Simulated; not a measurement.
# GeBi2Cl6, r2SCAN: a self-consistent calculation at fixed positions

Program: an electronic-structure code (development build), plane waves with its own PAW datasets. The cell is a slab in vacuum. It was generated, and needn't be a real material.

## Input

Lengths are in Å, energies in eV and positions fractional. Keys for the starting density, mixing and convergence are left out.

```yaml
crystal:
  lattice:
    - [7.04309, 0.0, 0.0]
    - [-3.430651, 5.928298, 0.0]
    - [0.0, 0.0, 19.87342]
  atoms:
    - { symbol: Ge, position: [0.857875, 0.142541, 0.49968874] }
    - { symbol: Bi, position: [0.540546, 0.50124, 0.57229304] }
    - { symbol: Bi, position: [0.197679, 0.823415, 0.42770696] }
    - { symbol: Cl, position: [0.17973, 0.346585, 0.43047455] }
    - { symbol: Cl, position: [0.048587, 0.455997, 0.56848113] }
    - { symbol: Cl, position: [0.566714, 0.993569, 0.56835412] }
    - { symbol: Cl, position: [0.675963, 0.833197, 0.43260396] }
    - { symbol: Cl, position: [0.044922, 0.003183, 0.56762655] }
    - { symbol: Cl, position: [0.6871, 0.303949, 0.43426216] }
kpoints:
  mp_grid: { grid: [3, 3, 1], shift: [0.5, 0.0, 0.0] }
magnetization:
  spin_polarized: false
scf:
  occupations: { method: fermi_dirac, width: 0.0778 }
  lower_state_search: "off"
hamiltonian:
  pseudopotentials: { kind: paw }
  xc: r2scan
efield:
  axis: 3
  dipole_correction: true
basis:
  ecutwfc: 500
```

## Result

- Free energy: -35628.4218 eV per cell, -3958.7135 eV per atom (its zero depends on the PAW datasets)
- Energy extrapolated to zero smearing: -35628.2945 eV per cell
- Valence electrons: 86
- k-points at the start of the run: 5
- Spin: not polarised

Electrons near each atom are the smooth valence density's integral over a sphere (radii in Å: Ge 1.40, Bi 1.40, Cl 1.28). The spheres may overlap, only waves up to 11 Å⁻¹ are summed, and the values aren't ionic charges.

| Atom | Electrons |
|---|---|
| Ge 1 | 13.10 |
| Bi 2 | 12.49 |
| Bi 3 | 12.49 |
| Cl 4 | 6.17 |
| Cl 5 | 6.20 |
| Cl 6 | 6.23 |
| Cl 7 | 6.20 |
| Cl 8 | 6.16 |
| Cl 9 | 6.17 |

Long-wave Fourier components of the smooth valence density, as its integral over the cell times exp(-iG·r), in electrons:

| h k l | d, Å | Re | Im |
|---|---|---|---|
| 0 0 1 | 19.873 | -77.9 | 0.04 |
| 0 0 2 | 9.937 | 56.3 | -0.05 |
| 0 0 3 | 6.625 | -28.3 | 0.01 |
| 1 0 0 | 6.096 | 3.40 | 5.47 |
| 1 -1 0 | 6.014 | -2.13 | 10.8 |
| 0 1 0 | 5.928 | 4.59 | -5.36 |
| 1 0 1 | 5.828 | -7.67 | -9.45 |
| 1 0 -1 | 5.828 | 0.04 | -2.44 |
| 1 -1 1 | 5.757 | 0.54 | -4.68 |
| 1 -1 -1 | 5.757 | 3.88 | -17.0 |
| 0 1 1 | 5.681 | -1.81 | 1.64 |
| 0 1 -1 | 5.681 | -8.03 | 9.98 |
| 1 0 2 | 5.196 | 11.4 | 13.1 |
| 1 0 -2 | 5.196 | -1.58 | 1.24 |

This state isn't known to be the ground state.
